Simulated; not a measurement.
# Cs2InAgCl6, a composed functional: a self-consistent calculation at fixed positions

Program: an electronic-structure code (development build), plane waves with its own PAW datasets. The cell is strained, with displaced atoms. It was generated, and needn't be a real material.

## Input

Lengths are in Å, energies in eV and positions fractional. Keys for the starting density, mixing and convergence are left out.

```yaml
crystal:
  lattice:
    - [-0.00783, 5.072141, 5.499464]
    - [5.27852, 0.194112, 5.297523]
    - [5.484177, 5.075856, -0.011545]
  atoms:
    - { symbol: Cs, position: [0.238627, 0.261022, 0.248349] }
    - { symbol: Cs, position: [0.75751, 0.781216, 0.750475] }
    - { symbol: In, position: [0.00364, 0.984777, 0.00519] }
    - { symbol: Ag, position: [0.470896, 0.521504, 0.499345] }
    - { symbol: Cl, position: [0.714979, 0.266554, 0.244126] }
    - { symbol: Cl, position: [0.256766, 0.778275, 0.195718] }
    - { symbol: Cl, position: [0.215652, 0.73226, 0.797595] }
    - { symbol: Cl, position: [0.808968, 0.229852, 0.766182] }
    - { symbol: Cl, position: [0.215415, 0.2743, 0.759298] }
    - { symbol: Cl, position: [0.743139, 0.7487, 0.256061] }
kpoints:
  mp_grid: { grid: [2, 2, 2], shift: [0, 0, 0] }
magnetization:
  spin_polarized: false
scf:
  occupations: { method: fermi_dirac }
hamiltonian:
  pseudopotentials: { kind: paw }
  xc: { exchange: pbesol, correlation: pbesol, exx: { coeff: 0.385 } }
basis:
  ecutwfc: 420
```

## Result

The hybrid ran on the mesh above. Its free energy and density were then corrected to a 3×3×3 mesh, by adding the change that a PBEsol run showed between the two meshes.

- Free energy: -30812.1172 eV per cell, -3081.2117 eV per atom (its zero depends on the PAW datasets)
- Valence electrons: 92
- k-points at the start of the run: 8
- Spin: not polarised

Electrons near each atom are the smooth valence density's integral over a sphere (radii in Å: Cs 1.40, In 1.40, Ag 1.40, Cl 1.28). The spheres may overlap, only waves up to 11 Å⁻¹ are summed, and the values aren't ionic charges.

| Atom | Electrons |
|---|---|
| Cs 1 | 6.68 |
| Cs 2 | 6.68 |
| In 3 | 11.65 |
| Ag 4 | 17.87 |
| Cl 5 | 6.22 |
| Cl 6 | 6.35 |
| Cl 7 | 6.28 |
| Cl 8 | 6.38 |
| Cl 9 | 6.24 |
| Cl 10 | 6.22 |

Long-wave Fourier components of the smooth valence density, as its integral over the cell times exp(-iG·r), in electrons:

| h k l | d, Å | Re | Im |
|---|---|---|---|
| 1 1 1 | 6.132 | -4.26 | -0.54 |
| 0 0 1 | 6.131 | -1.21 | -0.37 |
| 1 0 0 | 6.124 | -2.05 | -3.55 |
| 0 1 0 | 5.825 | -5.58 | 3.09 |
| 1 1 0 | 5.398 | 25.5 | 2.25 |
| 0 1 1 | 5.379 | 25.9 | 1.25 |
| 1 0 1 | 4.972 | 26.2 | 5.03 |
| 1 0 -1 | 3.890 | 23.2 | -5.11 |
| 1 2 1 | 3.735 | 21.8 | -3.60 |
| 2 1 1 | 3.728 | 22.8 | 6.74 |
| 1 1 2 | 3.725 | 23.6 | -0.10 |
| 0 1 -1 | 3.590 | 22.0 | 0.53 |
| 1 -1 0 | 3.582 | 21.6 | 5.95 |
| 2 1 0 | 3.288 | -5.09 | -2.94 |

This state isn't known to be the ground state.
